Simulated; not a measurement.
# Zn6Ti2, a composed functional: a self-consistent calculation at fixed positions

Program: an electronic-structure code (development build), plane waves with its own PAW datasets. The cell is disordered. It was generated, and needn't be a real material.

## Input

Lengths are in Å, energies in eV and positions fractional. Keys for the starting density, mixing and convergence are left out.

```yaml
crystal:
  lattice:
    - [6.142584, 0.378807, -0.314003]
    - [0.440829, 4.186356, 0.891654]
    - [-0.564084, 0.341873, 5.545321]
  atoms:
    - { symbol: Zn, position: [0.218889, 0.134643, 0.891087] }
    - { symbol: Zn, position: [0.506642, 0.587927, 0.256455] }
    - { symbol: Zn, position: [0.446725, 0.53746, 0.769184] }
    - { symbol: Zn, position: [0.980135, 0.772201, 0.790631] }
    - { symbol: Zn, position: [0.613959, 0.94736, 0.892016] }
    - { symbol: Zn, position: [0.642171, 0.992904, 0.452104] }
    - { symbol: Ti, position: [0.863384, 0.273005, 0.101523] }
    - { symbol: Ti, position: [0.104481, 0.608693, 0.39421] }
kpoints:
  mp_grid: { grid: [3, 5, 4], shift: [0.5, 0.5, 0.0] }
magnetization:
  spin_polarized: false
scf:
  occupations: { method: fermi_dirac }
  lower_state_search: "off"
hamiltonian:
  pseudopotentials: { kind: paw }
  xc: { exchange: r2scan, correlation: pbe }
basis:
  ecutwfc: 500
```

## Result

- Free energy: -24955.8235 eV per cell, -3119.4779 eV per atom (its zero depends on the PAW datasets)
- Energy extrapolated to zero smearing: -24955.7199 eV per cell
- Valence electrons: 96
- k-points at the start of the run: 31
- Spin: not polarised

Electrons near each atom are the smooth valence density's integral over a sphere (radii in Å: Zn 1.40, Ti 1.40). The spheres may overlap, only waves up to 11 Å⁻¹ are summed, and the values aren't ionic charges.

| Atom | Electrons |
|---|---|
| Zn 1 | 11.40 |
| Zn 2 | 11.43 |
| Zn 3 | 11.49 |
| Zn 4 | 11.47 |
| Zn 5 | 11.73 |
| Zn 6 | 11.38 |
| Ti 7 | 10.79 |
| Ti 8 | 10.58 |

Long-wave Fourier components of the smooth valence density, as its integral over the cell times exp(-iG·r), in electrons:

| h k l | d, Å | Re | Im |
|---|---|---|---|
| 1 0 0 | 5.975 | -8.16 | 4.69 |
| 0 0 1 | 5.296 | 9.97 | 8.18 |
| 1 0 -1 | 4.413 | -5.06 | -0.41 |
| 0 1 0 | 4.079 | 0.85 | 10.1 |
| 0 1 1 | 3.793 | 1.21 | -0.35 |
| 1 1 0 | 3.729 | 0.35 | 10.0 |
| 1 0 1 | 3.628 | 9.38 | 0.41 |
| 1 1 1 | 3.269 | -7.71 | -24.4 |
| 1 -1 -1 | 3.140 | -0.77 | -16.3 |
| 1 -1 0 | 3.096 | 1.40 | 14.3 |
| 2 0 0 | 2.987 | 15.5 | -13.0 |
| 1 1 -1 | 2.869 | 9.29 | -9.09 |
| 0 1 -1 | 2.863 | 9.96 | -19.8 |
| 2 0 -1 | 2.850 | 0.03 | 8.86 |

This state isn't known to be the ground state.
